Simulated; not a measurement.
# Zr12Bi4, r2SCAN: a self-consistent calculation at fixed positions

Program: an electronic-structure code (development build), plane waves with its own PAW datasets. The cell is disordered. It was generated, and needn't be a real material.

## Input

Lengths are in Å, energies in eV and positions fractional. Keys for the starting density, mixing and convergence are left out.

```yaml
crystal:
  lattice:
    - [6.630324, -0.016021, -0.941637]
    - [-0.181178, 6.889301, -1.134913]
    - [-0.871815, -0.708227, 7.368171]
  atoms:
    - { symbol: Zr, position: [0.447017, 0.642932, 0.769936] }
    - { symbol: Zr, position: [0.450356, 0.842045, 0.478476] }
    - { symbol: Zr, position: [0.840017, 0.848199, 0.895594] }
    - { symbol: Zr, position: [0.605549, 0.05365, 0.141416] }
    - { symbol: Bi, position: [0.155365, 0.665196, 0.065247] }
    - { symbol: Bi, position: [0.731725, 0.412668, 0.379997] }
    - { symbol: Zr, position: [0.327609, 0.319837, 0.012794] }
    - { symbol: Zr, position: [0.995488, 0.222062, 0.148585] }
    - { symbol: Zr, position: [0.680384, 0.331885, 0.87105] }
    - { symbol: Zr, position: [0.115232, 0.572568, 0.442477] }
    - { symbol: Bi, position: [0.744172, 0.129826, 0.535645] }
    - { symbol: Bi, position: [0.956701, 0.49765, 0.721691] }
    - { symbol: Zr, position: [0.10045, 0.004316, 0.714911] }
    - { symbol: Zr, position: [0.978127, 0.904343, 0.311222] }
    - { symbol: Zr, position: [0.606494, 0.658486, 0.161648] }
    - { symbol: Zr, position: [0.335353, 0.240181, 0.542653] }
kpoints:
  mp_grid: { grid: [3, 3, 3], shift: [0.5, 0.0, 0.5] }
magnetization:
  spin_polarized: false
scf:
  occupations: { method: fermi_dirac }
  lower_state_search: "off"
hamiltonian:
  pseudopotentials: { kind: paw }
  xc: r2scan
basis:
  ecutwfc: 500
```

## Result

- Free energy: -99965.6082 eV per cell, -6247.8505 eV per atom (its zero depends on the PAW datasets)
- Energy extrapolated to zero smearing: -99965.3698 eV per cell
- Valence electrons: 204
- k-points at the start of the run: 14
- Spin: not polarised

Electrons near each atom are the smooth valence density's integral over a sphere (radii in Å: Zr 1.40, Bi 1.40). The spheres may overlap, only waves up to 11 Å⁻¹ are summed, and the values aren't ionic charges.

| Atom | Electrons |
|---|---|
| Zr 1 | 10.38 |
| Zr 2 | 10.34 |
| Zr 3 | 10.54 |
| Zr 4 | 10.54 |
| Bi 5 | 13.46 |
| Bi 6 | 13.61 |
| Zr 7 | 10.47 |
| Zr 8 | 10.48 |
| Zr 9 | 10.50 |
| Zr 10 | 10.59 |
| Bi 11 | 13.67 |
| Bi 12 | 13.56 |
| Zr 13 | 10.32 |
| Zr 14 | 10.64 |
| Zr 15 | 10.59 |
| Zr 16 | 10.32 |

Long-wave Fourier components of the smooth valence density, as its integral over the cell times exp(-iG·r), in electrons:

| h k l | d, Å | Re | Im |
|---|---|---|---|
| 0 0 1 | 6.957 | -3.50 | -2.16 |
| 0 1 0 | 6.742 | -9.83 | -3.54 |
| 1 0 0 | 6.458 | 9.56 | 13.5 |
| 0 1 -1 | 5.633 | -8.93 | 13.3 |
| 1 0 -1 | 5.516 | -5.68 | -4.01 |
| 1 -1 0 | 4.846 | -11.5 | 3.20 |
| 1 1 -1 | 4.607 | -3.54 | 12.0 |
| 1 1 0 | 4.501 | 12.4 | 9.98 |
| 0 1 1 | 4.311 | -3.62 | 1.87 |
| 1 0 1 | 4.211 | 4.87 | -0.58 |
| 1 -1 -1 | 3.996 | 11.5 | 1.23 |
| 1 -1 1 | 3.957 | 22.6 | 6.51 |
| 0 1 -2 | 3.485 | 9.58 | -0.61 |
| 0 0 2 | 3.479 | 8.23 | -5.43 |

This state isn't known to be the ground state.
